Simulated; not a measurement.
# V4Hf4Si4, PBE with spin-orbit coupling: a self-consistent calculation at fixed positions

Program: an electronic-structure code (development build), plane waves with its own PAW datasets. The cell is a known structure type with other elements put in, then strained and with its atoms displaced. It was generated, and needn't be a real material.

## Input

Lengths are in Å, energies in eV and positions fractional. Keys for the starting density, mixing and convergence are left out.

```yaml
crystal:
  lattice:
    - [6.581098, 0.01554, -2.9e-05]
    - [0.009663, 4.203197, 0.003432]
    - [-3.2e-05, 0.006173, 7.332745]
  atoms:
    - { symbol: V, position: [0.338421, 0.279047, 0.440138] }
    - { symbol: V, position: [0.15984, 0.75339, 0.935893] }
    - { symbol: V, position: [0.825698, 0.265245, 0.06665] }
    - { symbol: V, position: [0.662245, 0.713569, 0.566311] }
    - { symbol: Hf, position: [0.979819, 0.249577, 0.69154] }
    - { symbol: Hf, position: [0.510748, 0.738908, 0.177765] }
    - { symbol: Hf, position: [0.502492, 0.284357, 0.797173] }
    - { symbol: Hf, position: [0.021214, 0.741174, 0.31596] }
    - { symbol: Si, position: [0.214089, 0.283117, 0.1082] }
    - { symbol: Si, position: [0.305648, 0.733217, 0.623542] }
    - { symbol: Si, position: [0.705026, 0.233427, 0.383738] }
    - { symbol: Si, position: [0.796389, 0.743134, 0.878198] }
kpoints:
  mp_grid: { grid: [3, 4, 3], shift: [0.5, 0.5, 0.0] }
magnetization:
  noncollinear: true
  spin_orbit: true
scf:
  occupations: { method: cold, width: 0.1324 }
hamiltonian:
  pseudopotentials: { kind: paw_fr }
  xc: pbe
basis:
  ecutwfc: 420
```

## Result

- Free energy: -77157.4921 eV per cell, -6429.7910 eV per atom (its zero depends on the PAW datasets)
- Energy extrapolated to zero smearing: -77157.4902 eV per cell
- Valence electrons: 172
- k-points at the start of the run: 18
- Spin: spinor wavefunctions, with every site's spin moment under 0.01 μB

Electrons near each atom are the smooth valence density's integral over a sphere (radii in Å: V 1.40, Hf 1.40, Si 1.40). The spheres may overlap, only waves up to 11 Å⁻¹ are summed, and the values aren't ionic charges.

| Atom | Electrons |
|---|---|
| V 1 | 12.40 |
| V 2 | 12.41 |
| V 3 | 12.34 |
| V 4 | 12.50 |
| Hf 5 | 23.96 |
| Hf 6 | 23.95 |
| Hf 7 | 24.07 |
| Hf 8 | 23.91 |
| Si 9 | 3.66 |
| Si 10 | 3.79 |
| Si 11 | 3.70 |
| Si 12 | 3.78 |

Long-wave Fourier components of the smooth valence density, as its integral over the cell times exp(-iG·r), in electrons:

| h k l | d, Å | Re | Im |
|---|---|---|---|
| 0 0 1 | 7.333 | -0.75 | 2.44 |
| 1 0 0 | 6.581 | -1.38 | 2.39 |
| 1 0 -1 | 4.898 | -6.21 | 1.99 |
| 1 0 1 | 4.898 | -13.9 | 0.30 |
| 0 1 0 | 4.203 | -12.6 | 0.39 |
| 0 0 2 | 3.666 | -28.8 | -3.92 |
| 0 1 1 | 3.649 | 53.4 | 0.83 |
| 0 1 -1 | 3.644 | -50.9 | 4.07 |
| 1 1 0 | 3.550 | 10.7 | -0.25 |
| 1 -1 0 | 3.535 | 1.54 | -1.15 |
| 2 0 0 | 3.291 | 50.6 | -3.75 |
| 1 0 -2 | 3.203 | -20.5 | -7.69 |
| 1 0 2 | 3.203 | 20.9 | 4.65 |
| 1 1 1 | 3.197 | 22.8 | 1.17 |

This state isn't known to be the ground state.
